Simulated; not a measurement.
# TbO3Ti, BLYP: a self-consistent calculation at fixed positions

Program: an electronic-structure code (development build), plane waves with its own PAW datasets. The cell is a known structure type with other elements put in, at an estimated volume. It was generated, and needn't be a real material.

## Input

Lengths are in Å, energies in eV and positions fractional. Keys for the starting density, mixing and convergence are left out.

```yaml
crystal:
  lattice:
    - [3.818708, 0.0, 0.0]
    - [0.0, 3.818708, 0.0]
    - [0.0, 0.0, 3.818708]
  atoms:
    - { symbol: Tb, position: [0.0, 0.0, 0.0] }
    - { symbol: O, position: [0.5, 0.5, 0.0] }
    - { symbol: O, position: [0.0, 0.5, 0.5] }
    - { symbol: O, position: [0.5, 0.0, 0.5] }
    - { symbol: Ti, position: [0.5, 0.5, 0.5] }
kpoints:
  mp_grid: { grid: [5, 5, 5], shift: [0.0, 0.0, 0.0] }
magnetization:
  spin_polarized: false
scf:
  occupations: { method: fermi_dirac }
  lower_state_search: "off"
hamiltonian:
  pseudopotentials: { kind: paw }
  xc: blyp
basis:
  ecutwfc: 420
```

## Result

- Free energy: -14182.9834 eV per cell, -2836.5967 eV per atom (its zero depends on the PAW datasets)
- Energy extrapolated to zero smearing: -14182.7035 eV per cell
- Valence electrons: 49
- k-points at the start of the run: 10
- Spin: not polarised

Electrons near each atom are the smooth valence density's integral over a sphere (radii in Å: Tb 1.40, O 0.95, Ti 1.40). The spheres may overlap, only waves up to 11 Å⁻¹ are summed, and the values aren't ionic charges.

| Atom | Electrons |
|---|---|
| Tb 1 | 16.81 |
| O 2 | 5.81 |
| O 3 | 5.81 |
| O 4 | 5.81 |
| Ti 5 | 12.59 |

Long-wave Fourier components of the smooth valence density, as the integral over the cell of the density times exp(-iG·r), in electrons:

| h k l | d, Å | Re | Im |
|---|---|---|---|
| 0 0 1 | 3.819 | 0.04 | 0.00 |
| 0 1 0 | 3.819 | 0.04 | 0.00 |
| 1 0 0 | 3.819 | 0.04 | 0.00 |
| 0 1 1 | 2.700 | 13.2 | 0.00 |
| 0 1 -1 | 2.700 | 13.2 | 0.00 |
| 1 0 1 | 2.700 | 13.2 | 0.00 |
| 1 0 -1 | 2.700 | 13.2 | 0.00 |
| 1 1 0 | 2.700 | 13.2 | 0.00 |
| 1 -1 0 | 2.700 | 13.2 | 0.00 |
| 1 1 1 | 2.205 | 13.8 | 0.00 |
| 1 1 -1 | 2.205 | 13.8 | 0.00 |
| 1 -1 1 | 2.205 | 13.8 | 0.00 |
| 1 -1 -1 | 2.205 | 13.8 | 0.00 |
| 0 0 2 | 1.909 | 20.4 | 0.00 |

A later search on this cell and these settings reached a state 12 meV per atom lower, so the state above isn't the ground state. Spin polarisation was switched off, and a magnetic state may lie much lower.
